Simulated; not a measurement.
# Bi4Fe4O12, PBE +U: a self-consistent calculation at fixed positions

Program: an electronic-structure code (development build), plane waves with its own PAW datasets. The cell matches entry 2102915 of the Crystallography Open Database, at 1.024 times its volume per atom.

## Input

Lengths are in Å, energies in eV and positions fractional. Keys for the starting density, mixing and convergence are left out.

```yaml
crystal:
  lattice:
    - [2.82262107, -1.62964557, 9.37053509]
    - [-2.82262107, 1.62964557, 4.68526754]
    - [2.82262107, 4.8889367, 0.0]
  atoms:
    - { symbol: Bi, position: [0.0, 0.0, 0.0] }
    - { symbol: Bi, position: [0.5, 0.0, 0.5] }
    - { symbol: Bi, position: [0.0, 0.5, 0.5] }
    - { symbol: Bi, position: [0.5, 0.5, 0.0] }
    - { symbol: Fe, position: [0.22153, 0.22153, 0.0] }
    - { symbol: Fe, position: [0.72153, 0.22153, 0.5] }
    - { symbol: Fe, position: [0.22153, 0.72153, 0.5] }
    - { symbol: Fe, position: [0.72153, 0.72153, 0.0] }
    - { symbol: O, position: [0.16869, 0.52219, 0.2327] }
    - { symbol: O, position: [0.66869, 0.52219, 0.7327] }
    - { symbol: O, position: [0.22909, 0.40139, 0.7069] }
    - { symbol: O, position: [0.72909, 0.40139, 0.2069] }
    - { symbol: O, position: [0.46179, 0.93599, 0.0604] }
    - { symbol: O, position: [0.96179, 0.93599, 0.5604] }
    - { symbol: O, position: [0.16869, 0.02219, 0.2673] }
    - { symbol: O, position: [0.66869, 0.02219, 0.7673] }
    - { symbol: O, position: [0.22909, 0.90139, 0.7931] }
    - { symbol: O, position: [0.72909, 0.90139, 0.2931] }
    - { symbol: O, position: [0.46179, 0.43599, 0.4396] }
    - { symbol: O, position: [0.96179, 0.43599, 0.9396] }
kpoints:
  mp_grid: { grid: [3, 4, 3], shift: [0.0, 0.5, 0.0] }
magnetization:
  spin_polarized: true
scf:
  occupations: { method: fermi_dirac }
hamiltonian:
  pseudopotentials: { kind: paw }
  xc: pbe
  hubbard:
    projectors: all-electron-ortho-atomic
    sites:
      - { species: Fe, l: d, u_eff: 3.53 }
      - { species: O, l: p, u_eff: 5.69 }
basis:
  ecutwfc: 420
```

## Result

- Free energy: -74280.8803 eV per cell, -3714.0440 eV per atom (its zero depends on the PAW datasets)
- Energy extrapolated to zero smearing: -74280.8803 eV per cell
- Valence electrons: 196
- k-points at the start of the run: 18 (the crystal's symmetry wasn't imposed)
- Spin: collinear
- Total spin moment of the cell: about 0.0 μB

Electrons near each atom are the smooth valence density's integral over a sphere (radii in Å: Bi 1.40, Fe 1.40, O 0.95). The spheres may overlap, only waves up to 11 Å⁻¹ are summed, and the values aren't ionic charges. The spin moments are the program's own, from other spheres that don't overlap.

| Atom | Electrons | Spin moment, μB |
|---|---|---|
| Bi 1 | 12.50 | 0.00 |
| Bi 2 | 12.50 | 0.00 |
| Bi 3 | 12.50 | 0.00 |
| Bi 4 | 12.50 | 0.00 |
| Fe 5 | 15.57 | 3.98 |
| Fe 6 | 15.57 | 3.98 |
| Fe 7 | 15.57 | -3.98 |
| Fe 8 | 15.57 | -3.98 |
| O 9 | 5.75 | 0.05 |
| O 10 | 5.75 | 0.05 |
| O 11 | 5.75 | 0.05 |
| O 12 | 5.75 | 0.05 |
| O 13 | 5.75 | 0.05 |
| O 14 | 5.75 | 0.05 |
| O 15 | 5.75 | -0.05 |
| O 16 | 5.75 | -0.05 |
| O 17 | 5.75 | -0.05 |
| O 18 | 5.75 | -0.05 |
| O 19 | 5.75 | -0.05 |
| O 20 | 5.75 | -0.05 |

Long-wave Fourier components of the smooth valence density, as its integral over the cell times exp(-iG·r), in electrons:

| h k l | d, Å | Re | Im |
|---|---|---|---|
| 1 1 1 | 4.013 | -20.3 | -31.3 |
| 2 0 0 | 4.013 | -20.3 | -31.3 |
| 1 1 -1 | 4.013 | -20.3 | -31.3 |
| 3 1 -1 | 2.853 | 52.9 | 15.9 |
| 3 1 1 | 2.853 | 52.9 | 15.9 |
| 2 2 0 | 2.853 | 52.9 | 15.9 |
| 1 -1 -1 | 2.823 | 52.6 | 0.00 |
| 0 0 2 | 2.823 | 52.6 | 0.00 |
| 1 -1 1 | 2.823 | 52.6 | 0.00 |
| 3 0 -1 | 2.418 | 17.0 | -13.8 |
| 1 2 1 | 2.418 | -17.0 | 13.8 |
| 2 1 2 | 2.418 | 17.0 | -13.8 |
| 2 1 -2 | 2.418 | -17.0 | 13.8 |
| 3 0 1 | 2.418 | -17.0 | 13.8 |

This state isn't known to be the ground state.
